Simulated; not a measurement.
# PbN6Zn, a composed functional: a self-consistent calculation at fixed positions

Program: an electronic-structure code (development build), plane waves with its own PAW datasets. The cell is a known structure type with other elements put in, at an estimated volume. It was generated, and needn't be a real material.

## Input

Lengths are in Å, energies in eV and positions fractional. Keys for the starting density, mixing and convergence are left out.

```yaml
crystal:
  lattice:
    - [2.4974, 4.325621, 0.0]
    - [-2.4974, 4.325621, 0.0]
    - [0.0, -2.883744, 4.521847]
  atoms:
    - { symbol: Pb, position: [0.5, 0.5, 0.5] }
    - { symbol: "N", position: [0.239, 0.619, 0.76] }
    - { symbol: "N", position: [0.902, 0.239, 0.76] }
    - { symbol: "N", position: [0.619, 0.902, 0.76] }
    - { symbol: "N", position: [0.761, 0.381, 0.24] }
    - { symbol: "N", position: [0.098, 0.761, 0.24] }
    - { symbol: "N", position: [0.381, 0.098, 0.24] }
    - { symbol: Zn, position: [0.0, 0.0, 0.0] }
kpoints:
  mp_grid: { grid: [5, 5, 4], shift: [0.0, 0.0, 0.5] }
magnetization:
  spin_polarized: false
scf:
  occupations: { method: fermi_dirac }
  lower_state_search: "off"
hamiltonian:
  pseudopotentials: { kind: paw }
  xc: { exchange: r2scan, correlation: pbesol }
basis:
  ecutwfc: 500
```

## Result

- Free energy: -17554.0549 eV per cell, -2194.2569 eV per atom (its zero depends on the PAW datasets)
- Energy extrapolated to zero smearing: -17553.9113 eV per cell
- Valence electrons: 56
- k-points at the start of the run: 50
- Spin: not polarised

Electrons near each atom are the smooth valence density's integral over a sphere (radii in Å: Pb 1.40, N 1.02, Zn 1.40). The spheres may overlap, only waves up to 11 Å⁻¹ are summed, and the values aren't ionic charges.

| Atom | Electrons |
|---|---|
| Pb 1 | 12.94 |
| N 2 | 4.54 |
| N 3 | 4.54 |
| N 4 | 4.54 |
| N 5 | 4.54 |
| N 6 | 4.54 |
| N 7 | 4.54 |
| Zn 8 | 13.11 |

Long-wave Fourier components of the smooth valence density, as its integral over the cell times exp(-iG·r), in electrons:

| h k l | d, Å | Re | Im |
|---|---|---|---|
| 0 0 1 | 4.522 | 1.37 | 0.00 |
| 1 1 -1 | 4.121 | 1.25 | 0.00 |
| 0 1 0 | 4.121 | 1.25 | 0.00 |
| 1 0 0 | 4.121 | 1.25 | 0.00 |
| 0 1 -1 | 3.647 | 19.8 | 0.00 |
| 1 0 -1 | 3.647 | 19.8 | 0.00 |
| 1 1 0 | 3.647 | 19.8 | 0.00 |
| 0 1 1 | 2.669 | 12.9 | 0.00 |
| 1 0 1 | 2.669 | 12.9 | 0.00 |
| 1 1 -2 | 2.669 | 12.9 | 0.00 |
| 1 2 -1 | 2.497 | 5.63 | 0.00 |
| 2 1 -1 | 2.497 | 5.63 | 0.00 |
| 1 -1 0 | 2.497 | 5.63 | 0.00 |
| 1 1 1 | 2.298 | 1.02 | 0.00 |

This state isn't known to be the ground state.
